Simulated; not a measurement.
# Eu6In6, PBE: a self-consistent calculation at fixed positions

Program: an electronic-structure code (development build), plane waves with its own PAW datasets. The cell is a known structure type with other elements put in, then strained and with its atoms displaced. It was generated, and needn't be a real material.

## Input

Lengths are in Å, energies in eV and positions fractional. Keys for the starting density, mixing and convergence are left out.

```yaml
crystal:
  lattice:
    - [4.01528, 0.004575, -0.02264]
    - [2.001254, -5.587215, -0.050405]
    - [0.084063, -0.103973, -14.965727]
  atoms:
    - { symbol: Eu, position: [0.090201, 0.797319, 0.887998] }
    - { symbol: Eu, position: [0.902373, 0.198792, 0.398309] }
    - { symbol: Eu, position: [0.981627, 0.19257, 0.112147] }
    - { symbol: Eu, position: [0.04135, 0.837183, 0.592678] }
    - { symbol: Eu, position: [0.375075, 0.26771, 0.743458] }
    - { symbol: Eu, position: [0.59226, 0.818057, 0.27231] }
    - { symbol: In, position: [0.682669, 0.668504, 0.745718] }
    - { symbol: In, position: [0.339219, 0.362059, 0.249048] }
    - { symbol: In, position: [0.539164, 0.743391, 0.441115] }
    - { symbol: In, position: [0.301922, 0.280543, 0.960873] }
    - { symbol: In, position: [0.355949, 0.286893, 0.552454] }
    - { symbol: In, position: [0.713268, 0.721417, 0.055166] }
kpoints:
  mp_grid: { grid: [5, 3, 2], shift: [0.5, 0.5, 0.0] }
magnetization:
  spin_polarized: false
scf:
  occupations: { method: fermi_dirac }
  lower_state_search: "off"
hamiltonian:
  pseudopotentials: { kind: paw }
  xc: pbe
basis:
  ecutwfc: 420
```

## Result

- Free energy: -86145.8219 eV per cell, -7178.8185 eV per atom (its zero depends on the PAW datasets)
- Energy extrapolated to zero smearing: -86143.3519 eV per cell
- Valence electrons: 180
- k-points at the start of the run: 16
- Spin: not polarised

Electrons near each atom are the smooth valence density's integral over a sphere (radii in Å: Eu 1.40, In 1.40). The spheres may overlap, only waves up to 11 Å⁻¹ are summed, and the values aren't ionic charges.

| Atom | Electrons |
|---|---|
| Eu 1 | 14.81 |
| Eu 2 | 14.86 |
| Eu 3 | 14.88 |
| Eu 4 | 14.84 |
| Eu 5 | 14.83 |
| Eu 6 | 14.92 |
| In 7 | 11.68 |
| In 8 | 11.64 |
| In 9 | 11.71 |
| In 10 | 11.56 |
| In 11 | 11.60 |
| In 12 | 11.49 |

Long-wave Fourier components of the smooth valence density, as its integral over the cell times exp(-iG·r), in electrons:

| h k l | d, Å | Re | Im |
|---|---|---|---|
| 0 0 1 | 14.964 | -4.74 | -2.35 |
| 0 0 2 | 7.482 | -0.60 | 1.54 |
| 0 1 0 | 5.589 | 5.46 | -0.71 |
| 0 1 1 | 5.260 | -13.6 | -6.22 |
| 0 1 -1 | 5.212 | 4.80 | 4.14 |
| 0 0 3 | 4.988 | 3.53 | -3.07 |
| 0 1 2 | 4.508 | -0.28 | 0.12 |
| 0 1 -2 | 4.448 | 15.5 | -0.48 |
| 1 0 0 | 3.782 | -4.07 | -7.13 |
| 1 1 0 | 3.776 | -17.2 | 1.62 |
| 0 1 3 | 3.748 | -16.1 | 5.18 |
| 0 0 4 | 3.741 | 9.33 | -6.06 |
| 0 1 -3 | 3.696 | 14.5 | -4.53 |
| 1 1 1 | 3.675 | -36.4 | 0.83 |

This state isn't known to be the ground state.
